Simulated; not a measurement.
# LuCd6Ge6, r2SCAN: a self-consistent calculation at fixed positions

Program: an electronic-structure code (development build), plane waves with its own PAW datasets. The cell is a known structure type with other elements put in, then strained and with its atoms displaced. It was generated, and needn't be a real material.

## Input

Lengths are in Å, energies in eV and positions fractional. Keys for the starting density, mixing and convergence are left out.

```yaml
crystal:
  lattice:
    - [2.780647, 4.802458, 0.064318]
    - [-2.819075, 4.824645, 0.065175]
    - [-0.001337, 0.116697, 9.00533]
  atoms:
    - { symbol: Lu, position: [7.5e-05, 0.980956, 0.001083] }
    - { symbol: Cd, position: [0.487273, 0.504476, 0.240162] }
    - { symbol: Cd, position: [0.504842, 0.009076, 0.251089] }
    - { symbol: Cd, position: [0.002467, 0.490694, 0.247591] }
    - { symbol: Cd, position: [0.983339, 0.51029, 0.733614] }
    - { symbol: Cd, position: [0.496191, 0.995054, 0.761239] }
    - { symbol: Cd, position: [0.492792, 0.509604, 0.743188] }
    - { symbol: Ge, position: [0.345748, 0.333242, 0.509055] }
    - { symbol: Ge, position: [0.680339, 0.657809, 0.497911] }
    - { symbol: Ge, position: [0.337556, 0.331259, 0.005372] }
    - { symbol: Ge, position: [0.671581, 0.659969, 0.014078] }
    - { symbol: Ge, position: [0.009379, 4.4e-05, 0.34174] }
    - { symbol: Ge, position: [0.012563, 0.982314, 0.650197] }
kpoints:
  mp_grid: { grid: [4, 4, 2], shift: [0.0, 0.5, 0.5] }
magnetization:
  spin_polarized: false
scf:
  occupations: { method: fermi_dirac, width: 0.0379 }
  lower_state_search: "off"
hamiltonian:
  pseudopotentials: { kind: paw }
  xc: r2scan
basis:
  ecutwfc: 500
```

## Result

- Free energy: -90164.8777 eV per cell, -6935.7598 eV per atom (its zero depends on the PAW datasets)
- Energy extrapolated to zero smearing: -90164.8635 eV per cell
- Valence electrons: 229
- k-points at the start of the run: 16
- Spin: not polarised

Electrons near each atom are the smooth valence density's integral over a sphere (radii in Å: Lu 1.40, Cd 1.40, Ge 1.40). The spheres may overlap, only waves up to 11 Å⁻¹ are summed, and the values aren't ionic charges.

| Atom | Electrons |
|---|---|
| Lu 1 | 22.77 |
| Cd 2 | 19.03 |
| Cd 3 | 18.98 |
| Cd 4 | 19.02 |
| Cd 5 | 19.02 |
| Cd 6 | 18.94 |
| Cd 7 | 19.01 |
| Ge 8 | 12.90 |
| Ge 9 | 12.92 |
| Ge 10 | 13.05 |
| Ge 11 | 13.07 |
| Ge 12 | 12.83 |
| Ge 13 | 12.80 |

Long-wave Fourier components of the smooth valence density, as its integral over the cell times exp(-iG·r), in electrons:

| h k l | d, Å | Re | Im |
|---|---|---|---|
| 0 0 1 | 9.003 | 8.53 | -1.71 |
| 0 1 0 | 4.857 | -13.7 | 4.32 |
| 1 0 0 | 4.823 | -12.6 | -0.84 |
| 1 1 0 | 4.812 | -12.0 | 2.58 |
| 0 0 2 | 4.502 | -39.6 | -9.31 |
| 0 1 1 | 4.299 | 5.81 | 1.60 |
| 1 1 1 | 4.291 | 8.83 | 2.24 |
| 1 0 1 | 4.275 | 4.25 | -0.31 |
| 0 1 -1 | 4.251 | 13.2 | 1.52 |
| 1 0 -1 | 4.229 | 4.67 | 0.28 |
| 1 1 -1 | 4.198 | 6.29 | 1.93 |
| 1 1 2 | 3.332 | 20.5 | 2.21 |
| 0 1 2 | 3.324 | 18.9 | 9.96 |
| 1 0 2 | 3.313 | 18.9 | 0.56 |

This state isn't known to be the ground state.
